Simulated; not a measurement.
# Ru4F12, PBEsol: a self-consistent calculation at fixed positions

Program: an electronic-structure code (development build), plane waves with its own PAW datasets. The cell is a slab in vacuum. It was generated, and needn't be a real material.

## Input

Lengths are in Å, energies in eV and positions fractional. Keys for the starting density, mixing and convergence are left out.

```yaml
crystal:
  lattice:
    - [5.523538, 0.0, 0.0]
    - [2.280234, 4.434642, 0.0]
    - [0.0, 0.0, 24.67823307]
  atoms:
    - { symbol: Ru, position: [0.956707, 0.932121, 0.3662295] }
    - { symbol: Ru, position: [0.687254, 0.598948, 0.53256156] }
    - { symbol: Ru, position: [0.311275, 0.265533, 0.44812684] }
    - { symbol: Ru, position: [0.08076, 0.915109, 0.61839062] }
    - { symbol: F, position: [0.676153, 0.370073, 0.34119193] }
    - { symbol: F, position: [0.458003, 0.999209, 0.51025913] }
    - { symbol: F, position: [0.640913, 0.931857, 0.399771] }
    - { symbol: F, position: [0.362252, 0.601584, 0.58031722] }
    - { symbol: F, position: [0.546124, 0.463545, 0.46491554] }
    - { symbol: F, position: [0.250737, 0.131299, 0.62409455] }
    - { symbol: F, position: [0.176302, 0.542499, 0.38561541] }
    - { symbol: F, position: [0.903195, 0.15201, 0.54998508] }
    - { symbol: F, position: [0.986134, 0.572315, 0.48585953] }
    - { symbol: F, position: [0.787461, 0.180686, 0.65880807] }
    - { symbol: F, position: [0.122116, 0.01502, 0.42978636] }
    - { symbol: F, position: [0.850154, 0.667449, 0.60057601] }
kpoints:
  mp_grid: { grid: [4, 4, 1], shift: [0.5, 0.5, 0.0] }
magnetization:
  spin_polarized: false
scf:
  occupations: { method: fermi_dirac }
hamiltonian:
  pseudopotentials: { kind: paw }
  xc: pbesol
basis:
  ecutwfc: 420
```

## Result

- Free energy: -32856.4987 eV per cell, -2053.5312 eV per atom (its zero depends on the PAW datasets)
- Energy extrapolated to zero smearing: -32856.1832 eV per cell
- Valence electrons: 148
- k-points at the start of the run: 8
- Spin: not polarised

Electrons near each atom are the smooth valence density's integral over a sphere (radii in Å: Ru 1.40, F 0.96). The spheres may overlap, only waves up to 11 Å⁻¹ are summed, and the values aren't ionic charges.

| Atom | Electrons |
|---|---|
| Ru 1 | 15.34 |
| Ru 2 | 15.33 |
| Ru 3 | 15.36 |
| Ru 4 | 15.93 |
| F 5 | 6.60 |
| F 6 | 6.77 |
| F 7 | 6.67 |
| F 8 | 6.72 |
| F 9 | 6.68 |
| F 10 | 6.77 |
| F 11 | 6.79 |
| F 12 | 6.66 |
| F 13 | 6.72 |
| F 14 | 6.68 |
| F 15 | 6.71 |
| F 16 | 6.66 |

Long-wave Fourier components of the smooth valence density, as its integral over the cell times exp(-iG·r), in electrons:

| h k l | d, Å | Re | Im |
|---|---|---|---|
| 0 0 1 | 24.678 | -122 | -1.73 |
| 0 0 2 | 12.339 | 58.9 | 1.82 |
| 0 0 3 | 8.226 | 2.36 | -0.45 |
| 0 0 4 | 6.170 | -31.8 | -0.45 |
| 0 0 5 | 4.936 | 25.1 | -0.77 |
| 1 0 0 | 4.912 | 14.5 | 2.59 |
| 1 0 1 | 4.818 | -7.17 | 3.43 |
| 1 0 -1 | 4.818 | -8.44 | -3.34 |
| 1 0 2 | 4.564 | -5.48 | -9.22 |
| 1 0 -2 | 4.564 | -10.4 | 0.93 |
| 1 1 0 | 4.458 | 13.0 | 1.45 |
| 0 1 0 | 4.435 | 8.80 | 0.08 |
| 1 1 1 | 4.387 | 9.60 | 4.62 |
| 1 1 -1 | 4.387 | -17.6 | -1.48 |

This state isn't known to be the ground state.
